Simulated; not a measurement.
# Cr2Co24, r2SCAN: a self-consistent calculation at fixed positions

Program: an electronic-structure code (development build), plane waves with its own PAW datasets. The cell is a slab in vacuum. It was generated, and needn't be a real material.

## Input

Lengths are in Å, energies in eV and positions fractional. Keys for the starting density, mixing and convergence are left out.

```yaml
crystal:
  lattice:
    - [5.992893, 0.0, 0.0]
    - [-0.933568, -6.08146, 0.0]
    - [0.0, 0.0, 18.200957]
  atoms:
    - { symbol: Cr, position: [0.857248, 0.160414, 0.122065] }
    - { symbol: Cr, position: [0.644743, 0.389657, 0.331831] }
    - { symbol: Co, position: [0.475563, 0.019738, 0.012507] }
    - { symbol: Co, position: [0.268439, 0.304134, 0.235824] }
    - { symbol: Co, position: [0.988101, 0.510944, 0.013072] }
    - { symbol: Co, position: [0.710671, 0.787712, 0.237926] }
    - { symbol: Co, position: [0.376034, 0.132543, 0.12041] }
    - { symbol: Co, position: [0.150832, 0.412219, 0.339062] }
    - { symbol: Co, position: [0.860467, 0.629115, 0.123987] }
    - { symbol: Co, position: [0.612868, 0.893296, 0.335447] }
    - { symbol: Co, position: [0.738803, 0.807005, 0.014434] }
    - { symbol: Co, position: [0.518301, 0.065544, 0.232251] }
    - { symbol: Co, position: [0.584989, 0.442599, 0.174018] }
    - { symbol: Co, position: [0.360538, 0.692697, 0.394716] }
    - { symbol: Co, position: [0.210727, 0.253898, 0.01844] }
    - { symbol: Co, position: [0.980708, 0.500681, 0.239742] }
    - { symbol: Co, position: [0.156803, 0.875086, 0.066164] }
    - { symbol: Co, position: [0.921872, 0.107554, 0.277098] }
    - { symbol: Co, position: [0.202224, 0.476513, 0.119407] }
    - { symbol: Co, position: [0.993689, 0.764795, 0.341555] }
    - { symbol: Co, position: [0.130376, 0.880479, 0.200083] }
    - { symbol: Co, position: [0.91381, 0.129744, 0.403546] }
    - { symbol: Co, position: [0.495426, 0.798252, 0.117486] }
    - { symbol: Co, position: [0.267809, 0.05151, 0.343429] }
    - { symbol: Co, position: [0.593384, 0.40968, 0.045089] }
    - { symbol: Co, position: [0.343278, 0.668156, 0.260164] }
kpoints:
  mp_grid: { grid: [3, 3, 1], shift: [0.0, 0.5, 0.0] }
magnetization:
  spin_polarized: false
scf:
  occupations: { method: cold, width: 0.0215 }
  lower_state_search: "off"
hamiltonian:
  pseudopotentials: { kind: paw }
  xc: r2scan
basis:
  ecutwfc: 500
```

## Result

- Free energy: -129886.2378 eV per cell, -4995.6245 eV per atom (its zero depends on the PAW datasets)
- Energy extrapolated to zero smearing: -129886.2386 eV per cell
- Valence electrons: 436
- k-points at the start of the run: 5
- Spin: not polarised

Electrons near each atom are the smooth valence density's integral over a sphere (radii in Å: Cr 1.40, Co 1.39). The spheres may overlap, only waves up to 11 Å⁻¹ are summed, and the values aren't ionic charges.

| Atom | Electrons |
|---|---|
| Cr 1 | 12.88 |
| Cr 2 | 12.86 |
| Co 3 | 16.98 |
| Co 4 | 17.52 |
| Co 5 | 16.69 |
| Co 6 | 17.58 |
| Co 7 | 17.60 |
| Co 8 | 17.32 |
| Co 9 | 17.36 |
| Co 10 | 17.55 |
| Co 11 | 16.61 |
| Co 12 | 17.31 |
| Co 13 | 17.35 |
| Co 14 | 16.72 |
| Co 15 | 16.85 |
| Co 16 | 17.27 |
| Co 17 | 17.13 |
| Co 18 | 17.18 |
| Co 19 | 16.97 |
| Co 20 | 16.80 |
| Co 21 | 16.94 |
| Co 22 | 16.45 |
| Co 23 | 16.96 |
| Co 24 | 16.86 |
| Co 25 | 16.76 |
| Co 26 | 17.27 |

Long-wave Fourier components of the smooth valence density, as its integral over the cell times exp(-iG·r), in electrons:

| h k l | d, Å | Re | Im |
|---|---|---|---|
| 0 0 1 | 18.201 | 102 | -294 |
| 0 0 2 | 9.101 | -50.5 | -36.2 |
| 0 1 0 | 6.082 | 7.77 | 13.3 |
| 0 0 3 | 6.067 | 78.4 | -36.8 |
| 1 0 0 | 5.923 | -2.33 | -27.1 |
| 0 1 1 | 5.768 | -0.77 | -6.78 |
| 0 1 -1 | 5.768 | -25.0 | 2.32 |
| 1 0 1 | 5.633 | -37.5 | 0.23 |
| 1 0 -1 | 5.633 | 4.09 | -1.10 |
| 0 1 2 | 5.056 | -0.82 | 13.1 |
| 0 1 -2 | 5.056 | 2.01 | -26.6 |
| 1 0 2 | 4.965 | -0.96 | 25.8 |
| 1 0 -2 | 4.965 | -2.33 | -15.7 |
| 1 -1 0 | 4.607 | -2.87 | 6.06 |

This state isn't known to be the ground state.
